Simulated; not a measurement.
# N2Na5SNiNd2Cu2Si2, PBE: a self-consistent calculation at fixed positions

Program: an electronic-structure code (development build), plane waves with its own PAW datasets. The cell is a stack of two films. It was generated, and needn't be a real material.

## Input

Lengths are in Å, energies in eV and positions fractional. Keys for the starting density, mixing and convergence are left out.

```yaml
crystal:
  lattice:
    - [8.276325, -0.019798, 0.0069]
    - [0.010904, -4.53141, 0.004935]
    - [0.007904, -0.010265, 9.518813]
  atoms:
    - { symbol: "N", position: [0.941392, 0.606665, 0.129264] }
    - { symbol: "N", position: [0.51081, 0.642527, 0.137301] }
    - { symbol: Na, position: [0.976384, 0.147306, 0.13166] }
    - { symbol: Na, position: [0.984562, 0.643609, 0.40695] }
    - { symbol: Na, position: [0.463652, 0.143881, 0.116216] }
    - { symbol: Na, position: [0.458755, 0.620303, 0.395662] }
    - { symbol: S, position: [0.241009, 0.135545, 0.392325] }
    - { symbol: Na, position: [0.216624, 0.649581, 0.127839] }
    - { symbol: Ni, position: [0.723863, 0.692517, 0.1171] }
    - { symbol: Nd, position: [0.428687, 0.129364, 0.657657] }
    - { symbol: Nd, position: [0.932395, 0.137902, 0.658699] }
    - { symbol: Cu, position: [0.686103, 0.139644, 0.882377] }
    - { symbol: Cu, position: [0.184022, 0.629677, 0.774443] }
    - { symbol: Si, position: [0.174679, 0.155535, 0.902633] }
    - { symbol: Si, position: [0.67907, 0.619011, 0.762751] }
kpoints:
  mp_grid: { grid: [2, 4, 2], shift: [0.5, 0.5, 0.5] }
magnetization:
  spin_polarized: false
scf:
  occupations: { method: fermi_dirac }
  lower_state_search: "off"
hamiltonian:
  pseudopotentials: { kind: paw }
  xc: pbe
basis:
  ecutwfc: 420
```

## Result

- Free energy: -44120.5909 eV per cell, -2941.3727 eV per atom (its zero depends on the PAW datasets)
- Energy extrapolated to zero smearing: -44119.7876 eV per cell
- Valence electrons: 153
- k-points at the start of the run: 8
- Spin: not polarised

Electrons near each atom are the smooth valence density's integral over a sphere (radii in Å: N 1.02, Na 1.40, S 1.32, Ni 1.38, Nd 1.40, Cu 1.40, Si 1.40). The spheres may overlap, only waves up to 11 Å⁻¹ are summed, and the values aren't ionic charges.

| Atom | Electrons |
|---|---|
| N 1 | 4.62 |
| N 2 | 4.65 |
| Na 3 | 8.52 |
| Na 4 | 8.23 |
| Na 5 | 8.41 |
| Na 6 | 8.28 |
| S 7 | 5.22 |
| Na 8 | 8.37 |
| Ni 9 | 17.99 |
| Nd 10 | 11.47 |
| Nd 11 | 11.48 |
| Cu 12 | 18.30 |
| Cu 13 | 18.29 |
| Si 14 | 3.09 |
| Si 15 | 3.03 |

Long-wave Fourier components of the smooth valence density, as its integral over the cell times exp(-iG·r), in electrons:

| h k l | d, Å | Re | Im |
|---|---|---|---|
| 0 0 1 | 9.519 | 25.3 | 6.97 |
| 1 0 0 | 8.276 | -0.27 | 3.12 |
| 1 0 1 | 6.251 | 1.46 | 22.8 |
| 1 0 -1 | 6.240 | -11.5 | 17.7 |
| 0 0 2 | 4.759 | -17.9 | -22.3 |
| 0 1 0 | 4.531 | -2.84 | 7.62 |
| 2 0 0 | 4.138 | -3.92 | -8.98 |
| 1 0 2 | 4.129 | -0.99 | 10.8 |
| 1 0 -2 | 4.123 | -10.9 | 15.9 |
| 0 1 1 | 4.095 | 23.7 | 16.2 |
| 0 1 -1 | 4.088 | -20.0 | -11.8 |
| 1 1 0 | 3.983 | 0.11 | 19.2 |
| 1 -1 0 | 3.967 | -14.9 | 6.15 |
| 2 0 1 | 3.797 | -11.7 | -39.0 |

This state isn't known to be the ground state.
